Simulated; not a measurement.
# Bi2O6Al2, r2SCAN: a self-consistent calculation at fixed positions

Program: an electronic-structure code (development build), plane waves with its own PAW datasets. The cell is strained, with displaced atoms. It was generated, and needn't be a real material.

## Input

Lengths are in Å, energies in eV and positions fractional. Keys for the starting density, mixing and convergence are left out.

```yaml
crystal:
  lattice:
    - [2.723761, 4.894239, 0.011913]
    - [-2.708812, 4.885608, 0.050358]
    - [-0.036912, -3.23009, 4.565396]
  atoms:
    - { symbol: Bi, position: [0.012957, 0.050299, 0.039883] }
    - { symbol: Bi, position: [0.430052, 0.562525, 0.488163] }
    - { symbol: O, position: [0.489875, 0.42454, 0.893239] }
    - { symbol: O, position: [0.920441, 0.490868, 0.838012] }
    - { symbol: O, position: [0.446815, 0.939815, 0.86413] }
    - { symbol: O, position: [0.473057, 0.933119, 0.385645] }
    - { symbol: O, position: [0.91927, 0.999483, 0.355001] }
    - { symbol: O, position: [0.069866, 0.414562, 0.381479] }
    - { symbol: Al, position: [0.244989, 0.234191, 0.711907] }
    - { symbol: Al, position: [0.763403, 0.672698, 0.151123] }
kpoints:
  mp_grid: { grid: [4, 4, 4], shift: [0.5, 0.0, 0.0] }
magnetization:
  spin_polarized: false
scf:
  occupations: { method: fermi_dirac }
  lower_state_search: "off"
hamiltonian:
  pseudopotentials: { kind: paw }
  xc: r2scan
basis:
  ecutwfc: 500
```

## Result

- Free energy: -29319.0811 eV per cell, -2931.9081 eV per atom (its zero depends on the PAW datasets)
- Energy extrapolated to zero smearing: -29319.0811 eV per cell
- Valence electrons: 72
- k-points at the start of the run: 32
- Spin: not polarised

Electrons near each atom are the smooth valence density's integral over a sphere (radii in Å: Bi 1.40, O 0.95, Al 1.40). The spheres may overlap, only waves up to 11 Å⁻¹ are summed, and the values aren't ionic charges.

| Atom | Electrons |
|---|---|
| Bi 1 | 12.81 |
| Bi 2 | 12.67 |
| O 3 | 5.78 |
| O 4 | 5.79 |
| O 5 | 5.83 |
| O 6 | 5.70 |
| O 7 | 5.69 |
| O 8 | 5.87 |
| Al 9 | 3.69 |
| Al 10 | 2.90 |

Long-wave Fourier components of the smooth valence density, as the integral over the cell of the density times exp(-iG·r), in electrons:

| h k l | d, Å | Re | Im |
|---|---|---|---|
| 1 1 -1 | 4.589 | -0.39 | -0.61 |
| 0 0 1 | 4.585 | -0.53 | -2.66 |
| 0 1 0 | 4.509 | 0.44 | -0.67 |
| 1 0 0 | 4.486 | -0.41 | -5.47 |
| 1 1 0 | 4.010 | 8.39 | -8.17 |
| 1 0 -1 | 3.923 | 10.8 | 12.9 |
| 0 1 -1 | 3.871 | 9.95 | 2.57 |
| 0 1 1 | 2.809 | 7.96 | -12.6 |
| 2 1 -1 | 2.799 | 3.24 | -2.39 |
| 1 1 -2 | 2.796 | 12.7 | 7.76 |
| 1 2 -1 | 2.791 | 5.13 | -6.87 |
| 1 0 1 | 2.779 | 7.00 | -3.31 |
| 1 -1 0 | 2.716 | 5.03 | 9.90 |
| 2 2 -1 | 2.413 | -0.79 | 0.59 |

This state isn't known to be the ground state.
